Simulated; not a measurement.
# Cu, PBE: a self-consistent calculation at fixed positions

Program: an electronic-structure code (development build), plane waves with its own PAW datasets. The system is an isolated atom, molecule or cluster in a periodic box.

## Input

Lengths are in Å, energies in eV and positions fractional. Keys for the starting density, mixing and convergence are left out.

```yaml
crystal:
  lattice:
    - [7.107996, 0.0, 0.0]
    - [0.0, 9.570204, 0.0]
    - [0.0, 0.0, 7.851526]
  atoms:
    - { symbol: Cu, position: [0.933471, 0.463947, 0.018399] }
kpoints:
  mp_grid: { grid: [1, 1, 1], shift: [0.0, 0.0, 0.0] }
magnetization:
  spin_polarized: false
scf:
  occupations: { method: fermi_dirac }
  lower_state_search: "off"
hamiltonian:
  pseudopotentials: { kind: paw }
  xc: pbe
basis:
  ecutwfc: 420
```

## Result

- Free energy: -6621.6025 eV per cell, -6621.6025 eV per atom (its zero depends on the PAW datasets)
- Energy extrapolated to zero smearing: -6621.5194 eV per cell
- Valence electrons: 19
- k-points at the start of the run: 1
- Spin: not polarised

Electrons near each atom are the smooth valence density's integral over a sphere (radii in Å: Cu 1.40). The spheres may overlap, only waves up to 11 Å⁻¹ are summed, and the values aren't ionic charges.

| Atom | Electrons |
|---|---|
| Cu 1 | 17.89 |

Long-wave Fourier components of the smooth valence density, as its integral over the cell times exp(-iG·r), in electrons:

| h k l | d, Å | Re | Im |
|---|---|---|---|
| 0 1 0 | 9.570 | -17.9 | -4.13 |
| 0 0 1 | 7.851 | 18.0 | -2.09 |
| 1 0 0 | 7.108 | 16.4 | 7.28 |
| 0 1 1 | 6.070 | -17.5 | -1.95 |
| 0 1 -1 | 6.070 | -16.6 | -5.90 |
| 1 1 0 | 5.706 | -13.9 | -10.5 |
| 1 -1 0 | 5.706 | -17.1 | -3.31 |
| 1 0 1 | 5.269 | 16.4 | 5.12 |
| 1 0 -1 | 5.269 | 14.8 | 8.74 |
| 0 2 0 | 4.785 | 15.2 | 7.39 |
| 1 1 1 | 4.616 | -14.4 | -8.45 |
| 1 1 -1 | 4.616 | -12.1 | -11.5 |
| 1 -1 1 | 4.616 | -16.7 | -1.27 |
| 1 -1 -1 | 4.616 | -16.0 | -5.06 |

This state isn't known to be the ground state.
